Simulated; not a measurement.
# Pb2Zr6In, PBE: a self-consistent calculation at fixed positions

Program: an electronic-structure code (development build), plane waves with its own PAW datasets. The cell is a known structure type with other elements put in, at an estimated volume. It was generated, and needn't be a real material.

## Input

Lengths are in Å, energies in eV and positions fractional. Keys for the starting density, mixing and convergence are left out.

```yaml
crystal:
  lattice:
    - [7.821219, 0.0, 0.0]
    - [-3.910609, 6.773378, 0.0]
    - [0.0, 0.0, 3.658815]
  atoms:
    - { symbol: Pb, position: [0.3333, 0.6667, 0.5] }
    - { symbol: Pb, position: [0.6667, 0.3333, 0.5] }
    - { symbol: Zr, position: [0.5961, 0.0, 0.0] }
    - { symbol: Zr, position: [0.4039, 0.4039, 0.0] }
    - { symbol: Zr, position: [0.0, 0.5961, 0.0] }
    - { symbol: Zr, position: [0.2428, 0.0, 0.5] }
    - { symbol: Zr, position: [0.7572, 0.7572, 0.5] }
    - { symbol: Zr, position: [0.0, 0.2428, 0.5] }
    - { symbol: In, position: [0.0, 0.0, 0.0] }
kpoints:
  mp_grid: { grid: [3, 3, 5], shift: [0.0, 0.0, 0.5] }
magnetization:
  spin_polarized: false
scf:
  occupations: { method: fermi_dirac }
  lower_state_search: "off"
hamiltonian:
  pseudopotentials: { kind: paw }
  xc: pbe
basis:
  ecutwfc: 420
```

## Result

- Free energy: -54514.0126 eV per cell, -6057.1125 eV per atom (its zero depends on the PAW datasets)
- Energy extrapolated to zero smearing: -54513.9092 eV per cell
- Valence electrons: 113
- k-points at the start of the run: 12
- Spin: not polarised

Electrons near each atom are the smooth valence density's integral over a sphere (radii in Å: Pb 1.40, Zr 1.40, In 1.40). The spheres may overlap, only waves up to 11 Å⁻¹ are summed, and the values aren't ionic charges.

| Atom | Electrons |
|---|---|
| Pb 1 | 12.40 |
| Pb 2 | 12.40 |
| Zr 3 | 10.00 |
| Zr 4 | 10.00 |
| Zr 5 | 10.00 |
| Zr 6 | 10.16 |
| Zr 7 | 10.16 |
| Zr 8 | 10.16 |
| In 9 | 12.27 |

Long-wave Fourier components of the smooth valence density, as its integral over the cell times exp(-iG·r), in electrons:

| h k l | d, Å | Re | Im |
|---|---|---|---|
| 0 1 0 | 6.773 | 3.94 | 0.00 |
| 1 0 0 | 6.773 | 3.94 | 0.00 |
| 1 -1 0 | 6.773 | 3.93 | 0.00 |
| 1 1 0 | 3.911 | 11.3 | 1.24 |
| 1 -2 0 | 3.911 | 11.3 | 1.24 |
| 2 -1 0 | 3.911 | 11.3 | -1.24 |
| 0 0 1 | 3.659 | -9.23 | 0.00 |
| 0 2 0 | 3.387 | 4.72 | 0.00 |
| 2 0 0 | 3.387 | 4.72 | 0.00 |
| 2 -2 0 | 3.387 | 4.74 | 0.00 |
| 0 1 1 | 3.219 | 4.94 | 0.00 |
| 0 1 -1 | 3.219 | 4.94 | 0.00 |
| 1 0 1 | 3.219 | 4.94 | 0.00 |
| 1 0 -1 | 3.219 | 4.94 | 0.00 |

This state isn't known to be the ground state.
